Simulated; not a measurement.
# O2Pa2Br6, r2SCAN: a self-consistent calculation at fixed positions

Program: an electronic-structure code (development build), plane waves with its own PAW datasets. The cell is a crystal's, with a point defect. It was generated, and needn't be a real material.

## Input

Lengths are in Å, energies in eV and positions fractional. Keys for the starting density, mixing and convergence are left out.

```yaml
crystal:
  lattice:
    - [-0.078477, 3.810376, 0.065638]
    - [8.77226, -2.076606, -0.147305]
    - [3.986041, -0.220924, -8.410639]
  atoms:
    - { symbol: O, position: [0.70519, 0.454387, 0.571573] }
    - { symbol: O, position: [0.244404, 0.549212, 0.428748] }
    - { symbol: Pa, position: [0.197563, 0.406345, 0.682094] }
    - { symbol: Br, position: [0.784922, 0.606646, 0.300059] }
    - { symbol: Br, position: [0.358029, 0.669555, 0.749531] }
    - { symbol: Pa, position: [0.678932, 0.357239, 0.25327] }
    - { symbol: Br, position: [0.599406, 0.244647, 0.929318] }
    - { symbol: Br, position: [0.357799, 0.754354, 0.069896] }
    - { symbol: Br, position: [0.052576, 0.110705, 0.644723] }
    - { symbol: Br, position: [0.956075, 0.881263, 0.347687] }
kpoints:
  mp_grid: { grid: [5, 3, 2], shift: [0.5, 0.5, 0.0] }
magnetization:
  spin_polarized: false
scf:
  occupations: { method: gaussian, width: 0.0517 }
  lower_state_search: "off"
hamiltonian:
  pseudopotentials: { kind: paw }
  xc: r2scan
basis:
  ecutwfc: 500
```

## Result

- Free energy: -45211.9138 eV per cell, -4521.1914 eV per atom (its zero depends on the PAW datasets)
- Energy extrapolated to zero smearing: -45211.9135 eV per cell
- Valence electrons: 80
- k-points at the start of the run: 16
- Spin: not polarised

Electrons near each atom are the smooth valence density's integral over a sphere (radii in Å: O 0.95, Pa 1.40, Br 1.40). The spheres may overlap, only waves up to 11 Å⁻¹ are summed, and the values aren't ionic charges.

| Atom | Electrons |
|---|---|
| O 1 | 5.81 |
| O 2 | 5.65 |
| Pa 3 | 9.98 |
| Br 4 | 6.46 |
| Br 5 | 6.15 |
| Pa 6 | 9.68 |
| Br 7 | 6.19 |
| Br 8 | 6.02 |
| Br 9 | 6.10 |
| Br 10 | 6.04 |

Long-wave Fourier components of the smooth valence density, as its integral over the cell times exp(-iG·r), in electrons:

| h k l | d, Å | Re | Im |
|---|---|---|---|
| 0 0 1 | 8.354 | -13.5 | -0.64 |
| 0 1 0 | 7.841 | -24.7 | -4.57 |
| 0 1 1 | 7.629 | 18.6 | 1.33 |
| 0 1 -1 | 4.767 | 2.07 | 1.11 |
| 0 1 2 | 4.625 | 0.53 | 4.83 |
| 0 2 1 | 4.362 | -12.4 | -0.66 |
| 0 0 2 | 4.177 | -10.7 | -2.83 |
| 0 2 0 | 3.921 | 1.35 | 5.52 |
| 0 2 2 | 3.814 | 4.10 | -6.32 |
| 1 -1 0 | 3.717 | -0.82 | -0.58 |
| 1 0 0 | 3.681 | -1.53 | -0.97 |
| 1 -1 -1 | 3.584 | 4.91 | -3.54 |
| 1 0 1 | 3.460 | 3.08 | 0.81 |
| 1 0 -1 | 3.284 | -18.6 | 0.81 |

This state isn't known to be the ground state.
